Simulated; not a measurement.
# Te2Ni2Lu7, PBE: a self-consistent calculation at fixed positions

Program: an electronic-structure code (development build), plane waves with its own PAW datasets. The cell is strained, with displaced atoms. It was generated, and needn't be a real material.

## Input

Lengths are in Å, energies in eV and positions fractional. Keys for the starting density, mixing and convergence are left out.

```yaml
crystal:
  lattice:
    - [-1.505512, 7.703182, 4.54896]
    - [3.843517, 0.151289, 0.095473]
    - [2.103469, 7.878857, -4.588196]
  atoms:
    - { symbol: Te, position: [0.323234, 0.325703, 0.656256] }
    - { symbol: Ni, position: [0.294068, 0.001736, 0.17341] }
    - { symbol: Ni, position: [0.844339, 0.189303, 0.666749] }
    - { symbol: Te, position: [0.749964, 0.232206, 0.282557] }
    - { symbol: Lu, position: [0.061265, 0.743803, 0.64604] }
    - { symbol: Lu, position: [0.39165, 0.760717, 0.885369] }
    - { symbol: Lu, position: [0.982076, 0.993051, 0.013421] }
    - { symbol: Lu, position: [0.707728, 0.561612, 0.555255] }
    - { symbol: Lu, position: [0.468589, 0.624466, 0.275022] }
    - { symbol: Lu, position: [0.678663, 0.406932, 0.935698] }
    - { symbol: Lu, position: [0.0725, 0.342534, 0.299403] }
kpoints:
  mp_grid: { grid: [3, 5, 3], shift: [0.0, 0.5, 0.0] }
magnetization:
  spin_polarized: false
scf:
  occupations: { method: fermi_dirac }
  lower_state_search: "off"
hamiltonian:
  pseudopotentials: { kind: paw }
  xc: pbe
basis:
  ecutwfc: 420
```

## Result

- Free energy: -128771.9361 eV per cell, -11706.5396 eV per atom (its zero depends on the PAW datasets)
- Energy extrapolated to zero smearing: -128771.7816 eV per cell
- Valence electrons: 243
- k-points at the start of the run: 23
- Spin: not polarised

Electrons near each atom are the smooth valence density's integral over a sphere (radii in Å: Te 1.40, Ni 1.38, Lu 1.40). The spheres may overlap, only waves up to 11 Å⁻¹ are summed, and the values aren't ionic charges.

| Atom | Electrons |
|---|---|
| Te 1 | 14.29 |
| Ni 2 | 17.62 |
| Ni 3 | 17.78 |
| Te 4 | 14.31 |
| Lu 5 | 22.90 |
| Lu 6 | 22.80 |
| Lu 7 | 22.79 |
| Lu 8 | 23.03 |
| Lu 9 | 22.86 |
| Lu 10 | 22.89 |
| Lu 11 | 22.95 |

Long-wave Fourier components of the smooth valence density, as the integral over the cell of the density times exp(-iG·r), in electrons:

| h k l | d, Å | Re | Im |
|---|---|---|---|
| 0 0 1 | 7.961 | 3.67 | 1.33 |
| 1 0 0 | 7.905 | 7.00 | 7.12 |
| 1 0 1 | 7.773 | -28.8 | -4.62 |
| 1 0 -1 | 4.612 | 3.21 | -17.8 |
| 1 0 2 | 4.534 | 2.43 | 1.84 |
| 2 0 1 | 4.502 | 2.87 | 1.84 |
| 0 0 2 | 3.981 | -20.5 | -15.4 |
| 2 0 0 | 3.952 | 1.14 | 7.95 |
| 2 0 2 | 3.886 | -2.09 | 1.73 |
| 0 1 1 | 3.789 | 16.0 | 0.25 |
| 1 -1 0 | 3.654 | 3.02 | -2.12 |
| 0 1 0 | 3.603 | -21.2 | -1.51 |
| 1 -1 -1 | 3.476 | -29.4 | 3.64 |
| 1 1 1 | 3.360 | 5.47 | 0.69 |

This state isn't known to be the ground state. Spin polarisation was switched off, and a magnetic state may lie much lower.
